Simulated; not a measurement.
# TiBa2Cu3O6, PBE with spin-orbit coupling: a self-consistent calculation at fixed positions

Program: an electronic-structure code (development build), plane waves with its own PAW datasets. The cell is a known structure type with other elements put in, at an estimated volume. It was generated, and needn't be a real material.

## Input

Lengths are in Å, energies in eV and positions fractional. Keys for the starting density, mixing and convergence are left out.

```yaml
crystal:
  lattice:
    - [3.808325, 0.0, 0.0]
    - [0.0, 3.808325, 0.0]
    - [0.0, 0.0, 11.678206]
  atoms:
    - { symbol: Ti, position: [0.5, 0.5, 0.5] }
    - { symbol: Ba, position: [0.5, 0.5, 0.1951] }
    - { symbol: Ba, position: [0.5, 0.5, 0.8049] }
    - { symbol: Cu, position: [0.0, 0.0, 0.0] }
    - { symbol: Cu, position: [0.0, 0.0, 0.3609] }
    - { symbol: Cu, position: [0.0, 0.0, 0.6391] }
    - { symbol: O, position: [0.5, 0.0, 0.3793] }
    - { symbol: O, position: [0.0, 0.5, 0.3793] }
    - { symbol: O, position: [0.5, 0.0, 0.6207] }
    - { symbol: O, position: [0.0, 0.5, 0.6207] }
    - { symbol: O, position: [0.0, 0.0, 0.1521] }
    - { symbol: O, position: [0.0, 0.0, 0.8479] }
kpoints:
  mp_grid: { grid: [5, 5, 2], shift: [0.0, 0.0, 0.5] }
magnetization:
  noncollinear: true
  spin_orbit: true
scf:
  occupations: { method: gaussian, width: 0.0157 }
hamiltonian:
  pseudopotentials: { kind: paw_fr }
  xc: pbe
total_charge: -1
basis:
  ecutwfc: 420
```

## Result

- Free energy: -37682.0614 eV per cell, -3140.1718 eV per atom (its zero depends on the PAW datasets)
- Energy extrapolated to zero smearing: -37682.0588 eV per cell
- Valence electrons: 126
- k-points at the start of the run: 6
- Spin: spinor wavefunctions, with every site's spin moment under 0.01 μB

Electrons near each atom are the smooth valence density's integral over a sphere (radii in Å: Ti 1.40, Ba 1.40, Cu 1.40, O 0.95). The spheres may overlap, only waves up to 11 Å⁻¹ are summed, and the values aren't ionic charges.

| Atom | Electrons |
|---|---|
| Ti 1 | 10.65 |
| Ba 2 | 7.45 |
| Ba 3 | 7.45 |
| Cu 4 | 19.42 |
| Cu 5 | 19.46 |
| Cu 6 | 19.46 |
| O 7 | 5.69 |
| O 8 | 5.69 |
| O 9 | 5.69 |
| O 10 | 5.69 |
| O 11 | 5.68 |
| O 12 | 5.68 |

Long-wave Fourier components of the smooth valence density, as its integral over the cell times exp(-iG·r), in electrons:

| h k l | d, Å | Re | Im |
|---|---|---|---|
| 0 0 1 | 11.678 | -20.9 | 0.00 |
| 0 0 2 | 5.839 | 7.71 | 0.00 |
| 0 0 3 | 3.893 | 29.8 | 0.00 |
| 0 1 0 | 3.808 | 39.6 | 0.00 |
| 1 0 0 | 3.808 | 39.6 | 0.00 |
| 0 1 1 | 3.621 | 6.46 | 0.00 |
| 0 1 -1 | 3.621 | 6.46 | 0.00 |
| 1 0 1 | 3.621 | 6.46 | 0.00 |
| 1 0 -1 | 3.621 | 6.46 | 0.00 |
| 0 1 2 | 3.190 | 4.91 | 0.00 |
| 0 1 -2 | 3.190 | 4.91 | 0.00 |
| 1 0 2 | 3.190 | 4.91 | 0.00 |
| 1 0 -2 | 3.190 | 4.91 | 0.00 |
| 0 0 4 | 2.920 | -28.7 | 0.00 |

This state isn't known to be the ground state.
